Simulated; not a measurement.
# Sn4F10O2, PBE: a self-consistent calculation at fixed positions

Program: an electronic-structure code (development build), plane waves with its own PAW datasets. The cell is a slab in vacuum. It was generated, and needn't be a real material.

## Input

Lengths are in Å, energies in eV and positions fractional. Keys for the starting density, mixing and convergence are left out.

```yaml
crystal:
  lattice:
    - [5.734297, 0.0, 0.0]
    - [-2.586686, -7.501492, 0.0]
    - [0.0, 0.0, 17.437297]
  atoms:
    - { symbol: Sn, position: [0.021247, 0.807087, 0.25779] }
    - { symbol: Sn, position: [0.605624, 0.457668, 0.234737] }
    - { symbol: Sn, position: [0.118586, 0.545432, 0.096328] }
    - { symbol: Sn, position: [0.637362, 0.043902, 0.105729] }
    - { symbol: F, position: [0.815471, 0.512996, 0.031718] }
    - { symbol: F, position: [0.442583, 0.592724, 0.165669] }
    - { symbol: F, position: [0.2538, 0.811, 0.07041] }
    - { symbol: F, position: [0.011181, 0.318385, 0.131718] }
    - { symbol: F, position: [0.369834, 0.912793, 0.207295] }
    - { symbol: F, position: [0.539392, 0.277149, 0.16046] }
    - { symbol: F, position: [0.275298, 0.354903, 0.284582] }
    - { symbol: F, position: [0.740133, 0.821043, 0.039276] }
    - { symbol: F, position: [0.892055, 0.949876, 0.187989] }
    - { symbol: F, position: [0.368987, 0.14584, 0.014824] }
    - { symbol: O, position: [0.961392, 0.611754, 0.185786] }
    - { symbol: O, position: [0.319112, 0.501319, 0.0098] }
kpoints:
  mp_grid: { grid: [4, 3, 1], shift: [0.0, 0.5, 0.0] }
magnetization:
  spin_polarized: false
scf:
  occupations: { method: fermi_dirac }
  lower_state_search: "off"
hamiltonian:
  pseudopotentials: { kind: paw }
  xc: pbe
basis:
  ecutwfc: 420
```

## Result

- Free energy: -33306.7608 eV per cell, -2081.6725 eV per atom (its zero depends on the PAW datasets)
- Energy extrapolated to zero smearing: -33306.5521 eV per cell
- Valence electrons: 138
- k-points at the start of the run: 7
- Spin: not polarised

Electrons near each atom are the smooth valence density's integral over a sphere (radii in Å: Sn 1.40, F 0.96, O 0.95). The spheres may overlap, only waves up to 11 Å⁻¹ are summed, and the values aren't ionic charges.

| Atom | Electrons |
|---|---|
| Sn 1 | 12.50 |
| Sn 2 | 12.56 |
| Sn 3 | 13.09 |
| Sn 4 | 11.69 |
| F 5 | 6.63 |
| F 6 | 6.74 |
| F 7 | 6.67 |
| F 8 | 6.80 |
| F 9 | 6.68 |
| F 10 | 6.75 |
| F 11 | 6.65 |
| F 12 | 6.49 |
| F 13 | 6.72 |
| F 14 | 6.46 |
| O 15 | 5.80 |
| O 16 | 5.29 |

Long-wave Fourier components of the smooth valence density, as its integral over the cell times exp(-iG·r), in electrons:

| h k l | d, Å | Re | Im |
|---|---|---|---|
| 0 0 1 | 17.437 | 72.8 | -92.6 |
| 0 0 2 | 8.719 | -16.1 | -66.9 |
| 0 1 0 | 7.502 | -16.5 | 11.0 |
| 0 1 1 | 6.891 | 1.43 | 15.6 |
| 0 1 -1 | 6.891 | -15.5 | -6.01 |
| 0 0 3 | 5.812 | -15.6 | -6.92 |
| 0 1 2 | 5.686 | 7.37 | 0.53 |
| 0 1 -2 | 5.686 | -1.81 | -7.39 |
| 1 0 0 | 5.421 | -2.24 | -4.58 |
| 1 -1 0 | 5.288 | -5.56 | -11.6 |
| 1 0 1 | 5.177 | -5.52 | -1.65 |
| 1 0 -1 | 5.177 | -2.49 | 0.33 |
| 1 -1 1 | 5.060 | -26.7 | 3.14 |
| 1 -1 -1 | 5.060 | -3.31 | 2.98 |

This state isn't known to be the ground state.
